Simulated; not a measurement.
# Tl2Cr2S4, a composed functional: a self-consistent calculation at fixed positions

Program: an electronic-structure code (development build), plane waves with its own PAW datasets. The cell is a known structure type with other elements put in, at an estimated volume. It was generated, and needn't be a real material.

## Input

Lengths are in Å, energies in eV and positions fractional. Keys for the starting density, mixing and convergence are left out.

```yaml
crystal:
  lattice:
    - [0.0, 5.371883, 0.0]
    - [5.896955, -2.685942, 0.0]
    - [2.770054, 2.685942, -6.159319]
  atoms:
    - { symbol: Tl, position: [0.034, 0.709, 0.641] }
    - { symbol: Tl, position: [0.966, 0.291, 0.359] }
    - { symbol: Cr, position: [0.254, 0.0, 0.0] }
    - { symbol: Cr, position: [0.746, 0.0, 0.0] }
    - { symbol: S, position: [0.259, 0.219, 0.701] }
    - { symbol: S, position: [0.741, 0.781, 0.299] }
    - { symbol: S, position: [0.416, 0.74, 0.908] }
    - { symbol: S, position: [0.584, 0.26, 0.092] }
kpoints:
  mp_grid: { grid: [3, 2, 2], shift: [0, 0, 0] }
magnetization:
  spin_polarized: false
scf:
  occupations: { method: fermi_dirac }
hamiltonian:
  pseudopotentials: { kind: paw }
  xc:
    exchange: pbe
    correlation: pbe
    exx: { coeff: 0.425, omega: 0.242 }
basis:
  ecutwfc: 420
```

## Result

The hybrid ran on the mesh above. Its free energy and density were then corrected to a 4×4×3 mesh, by adding the change that a PBE run showed between the two meshes.

- Free energy: -33263.9161 eV per cell, -4157.9895 eV per atom (its zero depends on the PAW datasets)
- Valence electrons: 78
- k-points at the start of the run: 8
- Spin: not polarised

Electrons near each atom are the smooth valence density's integral over a sphere (radii in Å: Tl 1.40, Cr 1.40, S 1.32). The spheres may overlap, only waves up to 11 Å⁻¹ are summed, and the values aren't ionic charges.

| Atom | Electrons |
|---|---|
| Tl 1 | 11.12 |
| Tl 2 | 11.12 |
| Cr 3 | 13.49 |
| Cr 4 | 13.49 |
| S 5 | 5.32 |
| S 6 | 5.32 |
| S 7 | 5.38 |
| S 8 | 5.38 |

Long-wave Fourier components of the smooth valence density, as the integral over the cell of the density times exp(-iG·r), in electrons:

| h k l | d, Å | Re | Im |
|---|---|---|---|
| 0 0 1 | 6.159 | 16.5 | 0.00 |
| 0 1 0 | 5.378 | 20.0 | 0.00 |
| 0 1 1 | 5.258 | 14.5 | 0.00 |
| 1 -1 0 | 4.784 | -4.87 | 0.00 |
| 1 0 1 | 4.784 | -4.87 | 0.00 |
| 1 0 0 | 4.223 | 9.90 | 0.00 |
| 1 -1 1 | 4.223 | 9.90 | 0.00 |
| 1 -1 -1 | 3.450 | -9.54 | 0.00 |
| 1 0 2 | 3.450 | -9.54 | 0.00 |
| 0 1 -1 | 3.416 | 30.9 | 0.00 |
| 0 1 2 | 3.324 | 24.8 | 0.00 |
| 1 -2 0 | 3.155 | -3.57 | 0.00 |
| 1 1 1 | 3.155 | -3.58 | 0.00 |
| 0 0 2 | 3.080 | 13.7 | 0.00 |

This state isn't known to be the ground state. Spin polarisation was switched off, and a magnetic state may lie much lower.
